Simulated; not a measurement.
# Br3PbCs, PBE: a self-consistent calculation at fixed positions

Program: an electronic-structure code (development build), plane waves with its own PAW datasets. The cell is strained, with displaced atoms. It was generated, and needn't be a real material.

## Input

Lengths are in Å, energies in eV and positions fractional. Keys for the starting density, mixing and convergence are left out.

```yaml
crystal:
  lattice:
    - [5.774852, -0.052817, 0.063967]
    - [-0.052817, 5.666345, 0.037823]
    - [0.063967, 0.037823, 5.746385]
  atoms:
    - { symbol: Br, position: [0.000521, 0.507893, 0.495902] }
    - { symbol: Br, position: [0.504531, 0.997544, 0.498393] }
    - { symbol: Br, position: [0.503732, 0.50504, 0.988913] }
    - { symbol: Pb, position: [0.504718, 0.506305, 0.500677] }
    - { symbol: Cs, position: [0.004681, 0.992092, 0.003018] }
kpoints:
  mp_grid: { grid: [3, 3, 3], shift: [0.5, 0.5, 0.5] }
magnetization:
  spin_polarized: false
scf:
  occupations: { method: gaussian, width: 0.0621 }
  lower_state_search: "off"
hamiltonian:
  pseudopotentials: { kind: paw }
  xc: pbe
basis:
  ecutwfc: 420
```

## Result

- Free energy: -25932.8024 eV per cell, -5186.5605 eV per atom (its zero depends on the PAW datasets)
- Energy extrapolated to zero smearing: -25932.8024 eV per cell
- Valence electrons: 44
- k-points at the start of the run: 14
- Spin: not polarised

Electrons near each atom are the smooth valence density's integral over a sphere (radii in Å: Br 1.40, Pb 1.40, Cs 1.40). The spheres may overlap, only waves up to 11 Å⁻¹ are summed, and the values aren't ionic charges.

| Atom | Electrons |
|---|---|
| Br 1 | 6.11 |
| Br 2 | 6.13 |
| Br 3 | 6.12 |
| Pb 4 | 11.93 |
| Cs 5 | 6.67 |

Long-wave Fourier components of the smooth valence density, as its integral over the cell times exp(-iG·r), in electrons:

| h k l | d, Å | Re | Im |
|---|---|---|---|
| 1 0 0 | 5.773 | -10.6 | 0.42 |
| 0 0 1 | 5.745 | -10.6 | 0.11 |
| 0 1 0 | 5.665 | -10.5 | 1.30 |
| 1 0 1 | 4.119 | 9.90 | -0.94 |
| 1 -1 0 | 4.082 | 9.84 | -0.26 |
| 0 1 1 | 4.061 | 9.80 | -0.65 |
| 1 0 -1 | 4.027 | 9.77 | 0.07 |
| 0 1 -1 | 4.007 | 9.72 | 0.08 |
| 1 1 0 | 4.006 | 9.70 | -0.50 |
| 1 -1 1 | 3.337 | 5.72 | 0.00 |
| 1 1 1 | 3.326 | 5.73 | 0.55 |
| 1 -1 -1 | 3.318 | 5.65 | -0.65 |
| 1 1 -1 | 3.248 | 5.32 | -0.09 |
| 2 0 0 | 2.886 | 17.9 | -0.87 |

This state isn't known to be the ground state.
